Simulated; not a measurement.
# FeCrS2, a composed functional: a self-consistent calculation at fixed positions

Program: an electronic-structure code (development build), plane waves with its own PAW datasets. The cell is a known structure type with other elements put in, at an estimated volume. It was generated, and needn't be a real material.

## Input

Lengths are in Å, energies in eV and positions fractional. Keys for the starting density, mixing and convergence are left out.

```yaml
crystal:
  lattice:
    - [3.42749768, 0.0, 0.0]
    - [-1.71374835, 2.968302, 0.0]
    - [0.0, -1.97886503, 6.13618719]
  atoms:
    - { symbol: Fe, position: [0.1481, 0.2962, 0.4443] }
    - { symbol: Cr, position: [0.0, 0.0, 0.0] }
    - { symbol: S, position: [0.2657, 0.5314, 0.7971] }
    - { symbol: S, position: [0.7425, 0.485, 0.2275] }
kpoints:
  mp_grid: { grid: [6, 6, 3], shift: [0.0, 0.5, 0.5] }
magnetization:
  spin_polarized: false
scf:
  occupations: { method: fermi_dirac, width: 0.0118 }
  lower_state_search: "off"
hamiltonian:
  pseudopotentials: { kind: paw }
  xc: { exchange: rpbe, correlation: lda }
basis:
  ecutwfc: 420
```

## Result

- Free energy: -9765.3327 eV per cell, -2441.3332 eV per atom (its zero depends on the PAW datasets)
- Energy extrapolated to zero smearing: -9765.3320 eV per cell
- Valence electrons: 42
- k-points at the start of the run: 33
- Spin: not polarised

Electrons near each atom are the smooth valence density's integral over a sphere (radii in Å: Fe 1.40, Cr 1.40, S 1.32). The spheres may overlap, only waves up to 11 Å⁻¹ are summed, and the values aren't ionic charges.

| Atom | Electrons |
|---|---|
| Fe 1 | 15.75 |
| Cr 2 | 13.65 |
| S 3 | 5.65 |
| S 4 | 5.61 |

Long-wave Fourier components of the smooth valence density, as its integral over the cell times exp(-iG·r), in electrons:

| h k l | d, Å | Re | Im |
|---|---|---|---|
| 0 0 1 | 6.136 | 0.91 | -5.13 |
| 0 0 2 | 3.068 | 13.5 | 8.29 |
| 1 0 0 | 2.930 | 15.7 | -9.09 |
| 0 1 -1 | 2.930 | 15.7 | 9.09 |
| 1 -1 0 | 2.930 | 15.7 | 9.09 |
| 1 0 -1 | 2.825 | 1.18 | 10.3 |
| 0 1 0 | 2.825 | 1.18 | -10.3 |
| 1 -1 1 | 2.825 | 1.18 | -10.3 |
| 1 0 1 | 2.494 | 3.08 | 5.22 |
| 0 1 -2 | 2.494 | 3.07 | -5.22 |
| 1 -1 -1 | 2.494 | 3.08 | -5.22 |
| 1 0 -2 | 2.311 | 6.05 | -9.69 |
| 1 -1 2 | 2.311 | 6.05 | 9.69 |
| 0 1 1 | 2.311 | 6.06 | 9.69 |

This state isn't known to be the ground state.
